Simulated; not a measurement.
# Cu4Si6Zr3, PBE: a self-consistent calculation at fixed positions

Program: an electronic-structure code (development build), plane waves with its own PAW datasets. The cell is a crystal's, with a point defect. It was generated, and needn't be a real material.

## Input

Lengths are in Å, energies in eV and positions fractional. Keys for the starting density, mixing and convergence are left out.

```yaml
crystal:
  lattice:
    - [-0.002461, 3.768209, -0.003142]
    - [3.824488, -0.002461, -0.046228]
    - [2.085531, 1.894737, -13.725518]
  atoms:
    - { symbol: Cu, position: [0.845749, 0.830022, 0.293401] }
    - { symbol: Si, position: [0.156367, 0.129925, 0.699559] }
    - { symbol: Zr, position: [0.009405, 0.993089, 0.999807] }
    - { symbol: Si, position: [0.732976, 0.267006, 0.505748] }
    - { symbol: Si, position: [0.266827, 0.775896, 0.500536] }
    - { symbol: Si, position: [0.454554, 0.466173, 0.084267] }
    - { symbol: Si, position: [0.557809, 0.557794, 0.917538] }
    - { symbol: Cu, position: [0.582532, 0.094465, 0.818552] }
    - { symbol: Si, position: [0.088194, 0.593838, 0.823823] }
    - { symbol: Cu, position: [0.381457, 0.906055, 0.187911] }
    - { symbol: Cu, position: [0.908831, 0.386012, 0.181059] }
    - { symbol: Zr, position: [0.344224, 0.362395, 0.355179] }
    - { symbol: Zr, position: [0.698778, 0.682553, 0.649121] }
kpoints:
  mp_grid: { grid: [5, 5, 2], shift: [0.5, 0.0, 0.5] }
magnetization:
  spin_polarized: false
scf:
  occupations: { method: fermi_dirac }
  lower_state_search: "off"
hamiltonian:
  pseudopotentials: { kind: paw }
  xc: pbe
basis:
  ecutwfc: 420
```

## Result

- Free energy: -42870.0122 eV per cell, -3297.6932 eV per atom (its zero depends on the PAW datasets)
- Energy extrapolated to zero smearing: -42869.9199 eV per cell
- Valence electrons: 136
- k-points at the start of the run: 25
- Spin: not polarised

Electrons near each atom are the smooth valence density's integral over a sphere (radii in Å: Cu 1.40, Si 1.40, Zr 1.40). The spheres may overlap, only waves up to 11 Å⁻¹ are summed, and the values aren't ionic charges.

| Atom | Electrons |
|---|---|
| Cu 1 | 18.82 |
| Si 2 | 3.57 |
| Zr 3 | 10.04 |
| Si 4 | 3.42 |
| Si 5 | 3.41 |
| Si 6 | 3.79 |
| Si 7 | 4.02 |
| Cu 8 | 19.00 |
| Si 9 | 3.77 |
| Cu 10 | 18.90 |
| Cu 11 | 18.93 |
| Zr 12 | 10.08 |
| Zr 13 | 10.25 |

Long-wave Fourier components of the smooth valence density, as its integral over the cell times exp(-iG·r), in electrons:

| h k l | d, Å | Re | Im |
|---|---|---|---|
| 0 0 1 | 13.698 | 14.8 | -28.1 |
| 0 0 2 | 6.849 | -41.6 | -2.88 |
| 0 0 3 | 4.566 | -15.9 | 15.8 |
| 0 1 1 | 3.800 | 21.7 | -3.12 |
| 0 1 0 | 3.774 | 18.0 | 4.94 |
| 1 0 1 | 3.734 | -3.49 | -20.2 |
| 1 0 0 | 3.732 | -3.49 | 17.0 |
| 0 1 2 | 3.558 | -2.09 | 4.92 |
| 0 1 -1 | 3.496 | 0.79 | -11.9 |
| 1 0 2 | 3.485 | 3.66 | -21.9 |
| 1 0 -1 | 3.481 | 7.04 | 17.2 |
| 0 0 4 | 3.424 | -0.94 | 2.26 |
| 0 1 3 | 3.173 | -22.2 | 23.2 |
| 1 0 3 | 3.107 | 7.30 | 12.3 |

This state isn't known to be the ground state.
